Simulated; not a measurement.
# Na2O8V2Ca2, a composed functional: a self-consistent calculation at fixed positions

Program: an electronic-structure code (development build), plane waves with its own PAW datasets. The cell is strained, with displaced atoms. It was generated, and needn't be a real material.

## Input

Lengths are in Å, energies in eV and positions fractional. Keys for the starting density, mixing and convergence are left out.

```yaml
crystal:
  lattice:
    - [2.93447166, 4.64331191, 0.02004823]
    - [3.01703581, -4.69558915, -0.01190336]
    - [-0.00990172, -0.02459461, -7.21586971]
  atoms:
    - { symbol: Na, position: [0.49068346, 0.49226907, 0.98961526] }
    - { symbol: Na, position: [0.4881985, 0.50713805, 0.51407609] }
    - { symbol: O, position: [0.23635823, 0.74410221, 0.45615386] }
    - { symbol: O, position: [0.75801254, 0.24497044, 0.95556334] }
    - { symbol: O, position: [0.76047561, 0.25698772, 0.55936359] }
    - { symbol: O, position: [0.25285455, 0.7490763, 0.06451806] }
    - { symbol: O, position: [0.6991869, 0.81736967, 0.75236384] }
    - { symbol: O, position: [0.27923826, 0.16316167, 0.25470479] }
    - { symbol: O, position: [0.81149941, 0.69575148, 0.24750563] }
    - { symbol: O, position: [0.1702652, 0.29839054, 0.74550141] }
    - { symbol: V, position: [0.85715285, 0.16234637, 0.75426287] }
    - { symbol: V, position: [0.14189026, 0.8367769, 0.25295202] }
    - { symbol: Ca, position: [0.16600134, 0.8156439, 0.75846531] }
    - { symbol: Ca, position: [0.83643559, 0.18338008, 0.24291735] }
kpoints:
  mp_grid: { grid: [4, 4, 3], shift: [0.0, 0.0, 0.5] }
magnetization:
  spin_polarized: false
scf:
  occupations: { method: gaussian, width: 0.1565 }
  lower_state_search: "off"
hamiltonian:
  pseudopotentials: { kind: paw }
  xc: { exchange: rpbe, correlation: lda }
basis:
  ecutwfc: 420
```

## Result

- Free energy: -17201.2782 eV per cell, -1228.6627 eV per atom (its zero depends on the PAW datasets)
- Energy extrapolated to zero smearing: -17201.2782 eV per cell
- Valence electrons: 112
- k-points at the start of the run: 26
- Spin: not polarised

Electrons near each atom are the smooth valence density's integral over a sphere (radii in Å: Na 1.40, O 0.95, V 1.40, Ca 1.40). The spheres may overlap, only waves up to 11 Å⁻¹ are summed, and the values aren't ionic charges.

| Atom | Electrons |
|---|---|
| Na 1 | 8.34 |
| Na 2 | 8.36 |
| O 3 | 5.78 |
| O 4 | 5.81 |
| O 5 | 5.79 |
| O 6 | 5.82 |
| O 7 | 5.74 |
| O 8 | 5.80 |
| O 9 | 5.80 |
| O 10 | 5.92 |
| V 11 | 15.73 |
| V 12 | 15.67 |
| Ca 13 | 8.40 |
| Ca 14 | 8.44 |

Long-wave Fourier components of the smooth valence density, as its integral over the cell times exp(-iG·r), in electrons:

| h k l | d, Å | Re | Im |
|---|---|---|---|
| 0 0 1 | 7.216 | 0.69 | 1.08 |
| 0 1 0 | 5.059 | 2.92 | 0.37 |
| 1 0 0 | 4.979 | 8.37 | -0.89 |
| 1 -1 0 | 4.669 | -6.22 | 1.89 |
| 0 1 1 | 4.145 | 12.4 | -2.48 |
| 0 1 -1 | 4.140 | -10.8 | 0.48 |
| 1 0 -1 | 4.109 | 10.7 | 2.60 |
| 1 0 1 | 4.086 | -11.2 | -0.08 |
| 1 -1 -1 | 3.932 | 21.2 | -0.56 |
| 1 -1 1 | 3.908 | -21.9 | 1.05 |
| 0 0 2 | 3.608 | -21.1 | -1.18 |
| 1 1 0 | 2.975 | 41.0 | -0.97 |
| 0 1 2 | 2.939 | -28.1 | 0.73 |
| 0 1 -2 | 2.936 | -27.0 | -1.63 |

This state isn't known to be the ground state.
